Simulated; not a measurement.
# Cu4Yb4As8, PBE: a self-consistent calculation at fixed positions

Program: an electronic-structure code (development build), plane waves with its own PAW datasets. The cell is strained, with displaced atoms. It was generated, and needn't be a real material.

## Input

Lengths are in Å, energies in eV and positions fractional. Keys for the starting density, mixing and convergence are left out.

```yaml
crystal:
  lattice:
    - [7.76172, -0.077639, 0.080644]
    - [-0.03882, 3.824423, -0.023648]
    - [3.983114, -0.098789, 9.709683]
  atoms:
    - { symbol: Cu, position: [0.159701, 0.234025, 0.47004] }
    - { symbol: Cu, position: [0.618484, 0.212895, 0.507729] }
    - { symbol: Cu, position: [0.346455, 0.771119, 0.516349] }
    - { symbol: Cu, position: [0.869808, 0.722311, 0.500141] }
    - { symbol: Yb, position: [0.032443, 0.241587, 0.222337] }
    - { symbol: Yb, position: [0.534419, 0.23825, 0.205355] }
    - { symbol: Yb, position: [0.486535, 0.755964, 0.774652] }
    - { symbol: Yb, position: [0.006847, 0.743781, 0.758687] }
    - { symbol: As, position: [0.366518, 0.342543, 0.004337] }
    - { symbol: As, position: [0.858181, 0.231402, 0.011719] }
    - { symbol: As, position: [0.14306, 0.771647, 0.004714] }
    - { symbol: As, position: [0.626012, 0.750416, 0.0036] }
    - { symbol: As, position: [0.205669, 0.748632, 0.320554] }
    - { symbol: As, position: [0.688685, 0.713965, 0.346376] }
    - { symbol: As, position: [0.29654, 0.218902, 0.654951] }
    - { symbol: As, position: [0.789925, 0.220244, 0.668549] }
kpoints:
  mp_grid: { grid: [3, 5, 2], shift: [0.0, 0.0, 0.0] }
magnetization:
  spin_polarized: false
scf:
  occupations: { method: fermi_dirac }
  lower_state_search: "off"
hamiltonian:
  pseudopotentials: { kind: paw }
  xc: pbe
basis:
  ecutwfc: 420
```

## Result

- Free energy: -120538.3138 eV per cell, -7533.6446 eV per atom (its zero depends on the PAW datasets)
- Energy extrapolated to zero smearing: -120538.0665 eV per cell
- Valence electrons: 292
- k-points at the start of the run: 16
- Spin: not polarised

Electrons near each atom are the smooth valence density's integral over a sphere (radii in Å: Cu 1.40, Yb 1.40, As 1.40). The spheres may overlap, only waves up to 11 Å⁻¹ are summed, and the values aren't ionic charges.

| Atom | Electrons |
|---|---|
| Cu 1 | 18.73 |
| Cu 2 | 18.78 |
| Cu 3 | 18.95 |
| Cu 4 | 18.62 |
| Yb 5 | 22.22 |
| Yb 6 | 22.29 |
| Yb 7 | 22.17 |
| Yb 8 | 22.09 |
| As 9 | 14.29 |
| As 10 | 14.15 |
| As 11 | 14.21 |
| As 12 | 14.25 |
| As 13 | 14.32 |
| As 14 | 14.23 |
| As 15 | 14.50 |
| As 16 | 14.23 |

Long-wave Fourier components of the smooth valence density, as its integral over the cell times exp(-iG·r), in electrons:

| h k l | d, Å | Re | Im |
|---|---|---|---|
| 0 0 1 | 9.667 | -30.4 | -2.30 |
| 1 0 1 | 7.253 | -3.39 | -0.40 |
| 1 0 0 | 7.150 | -5.00 | -8.02 |
| 1 0 2 | 5.009 | -3.53 | 5.20 |
| 1 0 -1 | 4.908 | -1.62 | 6.59 |
| 0 0 2 | 4.834 | 17.1 | -13.0 |
| 2 0 1 | 3.880 | -5.20 | 0.54 |
| 0 1 0 | 3.824 | 5.30 | 2.11 |
| 2 0 2 | 3.627 | -41.7 | 8.72 |
| 2 0 0 | 3.575 | 13.9 | -15.0 |
| 0 1 -1 | 3.570 | 29.3 | -5.97 |
| 0 1 1 | 3.541 | -45.1 | 1.31 |
| 1 0 3 | 3.490 | 11.1 | -6.36 |
| 1 0 -2 | 3.433 | -9.38 | -3.75 |

This state isn't known to be the ground state.
